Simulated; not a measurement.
# Cr2Li2Be2, PBE: a self-consistent calculation at fixed positions

Program: an electronic-structure code (development build), plane waves with its own PAW datasets. The cell is a known structure type with other elements put in, then strained and with its atoms displaced. It was generated, and needn't be a real material.

## Input

Lengths are in Å, energies in eV and positions fractional. Keys for the starting density, mixing and convergence are left out.

```yaml
crystal:
  lattice:
    - [3.360769, 0.037245, 0.004417]
    - [0.037245, 3.351382, -0.016048]
    - [0.007327, -0.026622, 5.585076]
  atoms:
    - { symbol: Cr, position: [0.007228, 0.502144, 0.768252], spin: 3.0 }
    - { symbol: Cr, position: [0.498307, 0.987254, 0.209377], spin: -3.0 }
    - { symbol: Li, position: [0.010658, 0.485571, 0.340581] }
    - { symbol: Li, position: [0.513465, 0.979173, 0.647964] }
    - { symbol: Be, position: [0.007636, 0.001477, 0.000939] }
    - { symbol: Be, position: [0.486108, 0.522711, 0.990175] }
  symmetry: { detect: false, time_reversal: true }
kpoints:
  mp_grid: { grid: [5, 5, 3], shift: [0.5, 0.0, 0.0] }
magnetization:
  spin_polarized: true
scf:
  occupations: { method: fermi_dirac }
  lower_state_search: "off"
hamiltonian:
  pseudopotentials: { kind: paw }
  xc: pbe
basis:
  ecutwfc: 420
```

## Result

- Free energy: -7344.4472 eV per cell, -1224.0745 eV per atom (its zero depends on the PAW datasets)
- Energy extrapolated to zero smearing: -7344.3807 eV per cell
- Valence electrons: 38
- k-points at the start of the run: 38
- Spin: collinear
- Total spin moment of the cell: about 5.0 μB

Electrons near each atom are the smooth valence density's integral over a sphere (radii in Å: Cr 1.40, Li 1.40, Be 1.31). The spheres may overlap, only waves up to 11 Å⁻¹ are summed, and the values aren't ionic charges. The spin moments are the program's own, from other spheres that don't overlap.

| Atom | Electrons | Spin moment, μB |
|---|---|---|
| Cr 1 | 13.63 | 2.07 |
| Cr 2 | 13.71 | 1.88 |
| Li 3 | 3.32 | 0.03 |
| Li 4 | 3.32 | 0.03 |
| Be 5 | 2.94 | -0.02 |
| Be 6 | 2.99 | -0.01 |

Long-wave Fourier components of the smooth valence density, as its integral over the cell times exp(-iG·r), in electrons:

| h k l | d, Å | Re | Im |
|---|---|---|---|
| 0 0 1 | 5.585 | 4.65 | 0.29 |
| 1 0 0 | 3.360 | -0.01 | -0.66 |
| 0 1 0 | 3.351 | -0.03 | 1.16 |
| 0 1 -1 | 2.885 | 0.93 | 15.2 |
| 1 0 1 | 2.883 | -1.07 | 14.6 |
| 1 0 -1 | 2.876 | -1.25 | -15.0 |
| 0 1 1 | 2.861 | 1.39 | -14.5 |
| 0 0 2 | 2.792 | -16.7 | -2.38 |
| 1 1 0 | 2.399 | -18.4 | -0.41 |
| 1 -1 0 | 2.347 | -18.1 | 1.45 |
| 1 1 -1 | 2.208 | 0.43 | 0.06 |
| 1 1 1 | 2.201 | -1.68 | -0.23 |
| 1 -1 1 | 2.170 | -0.49 | -0.25 |
| 1 -1 -1 | 2.157 | -0.88 | 0.01 |

This state isn't known to be the ground state.
